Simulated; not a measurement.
# Tl4Tm4, PBE: a self-consistent calculation at fixed positions

Program: an electronic-structure code (development build), plane waves with its own PAW datasets. The cell is strained, with displaced atoms. It was generated, and needn't be a real material.

## Input

Lengths are in Å, energies in eV and positions fractional. Keys for the starting density, mixing and convergence are left out.

```yaml
crystal:
  lattice:
    - [7.787658, -0.011886, 0.029915]
    - [-0.011886, 7.851223, 0.015399]
    - [0.014957, 0.0077, 3.925002]
  atoms:
    - { symbol: Tl, position: [0.009612, 0.025137, 0.995312] }
    - { symbol: Tl, position: [0.042112, 0.523709, 0.05394] }
    - { symbol: Tl, position: [0.491438, 0.969828, 0.045818] }
    - { symbol: Tl, position: [0.487277, 0.502094, 0.02683] }
    - { symbol: Tm, position: [0.241638, 0.251953, 0.531974] }
    - { symbol: Tm, position: [0.259195, 0.720594, 0.461254] }
    - { symbol: Tm, position: [0.740838, 0.257055, 0.554824] }
    - { symbol: Tm, position: [0.734784, 0.741132, 0.554665] }
kpoints:
  mp_grid: { grid: [3, 3, 5], shift: [0.0, 0.0, 0.5] }
magnetization:
  spin_polarized: false
scf:
  occupations: { method: fermi_dirac }
  lower_state_search: "off"
hamiltonian:
  pseudopotentials: { kind: paw }
  xc: pbe
basis:
  ecutwfc: 420
```

## Result

- Free energy: -97425.0537 eV per cell, -12178.1317 eV per atom (its zero depends on the PAW datasets)
- Energy extrapolated to zero smearing: -97424.3202 eV per cell
- Valence electrons: 144
- k-points at the start of the run: 23
- Spin: not polarised

Electrons near each atom are the smooth valence density's integral over a sphere (radii in Å: Tl 1.40, Tm 1.40). The spheres may overlap, only waves up to 11 Å⁻¹ are summed, and the values aren't ionic charges.

| Atom | Electrons |
|---|---|
| Tl 1 | 11.33 |
| Tl 2 | 11.40 |
| Tl 3 | 11.35 |
| Tl 4 | 11.40 |
| Tm 5 | 20.83 |
| Tm 6 | 20.91 |
| Tm 7 | 20.79 |
| Tm 8 | 20.79 |

Long-wave Fourier components of the smooth valence density, as its integral over the cell times exp(-iG·r), in electrons:

| h k l | d, Å | Re | Im |
|---|---|---|---|
| 0 1 0 | 7.851 | -6.56 | 1.90 |
| 1 0 0 | 7.787 | -3.76 | -5.43 |
| 1 -1 0 | 5.537 | 0.70 | 9.59 |
| 1 1 0 | 5.521 | 1.03 | -0.90 |
| 0 2 0 | 3.926 | -36.5 | -8.78 |
| 0 0 1 | 3.925 | -34.5 | 4.68 |
| 2 0 0 | 3.894 | -37.2 | -8.46 |
| 0 1 1 | 3.516 | 13.4 | 4.01 |
| 1 0 1 | 3.516 | -10.9 | -1.46 |
| 1 -2 0 | 3.510 | 8.22 | 2.68 |
| 0 1 -1 | 3.505 | -3.43 | -0.30 |
| 1 2 0 | 3.501 | -3.83 | -11.5 |
| 1 0 -1 | 3.494 | 15.4 | -3.09 |
| 2 -1 0 | 3.493 | 8.12 | 0.68 |

This state isn't known to be the ground state.
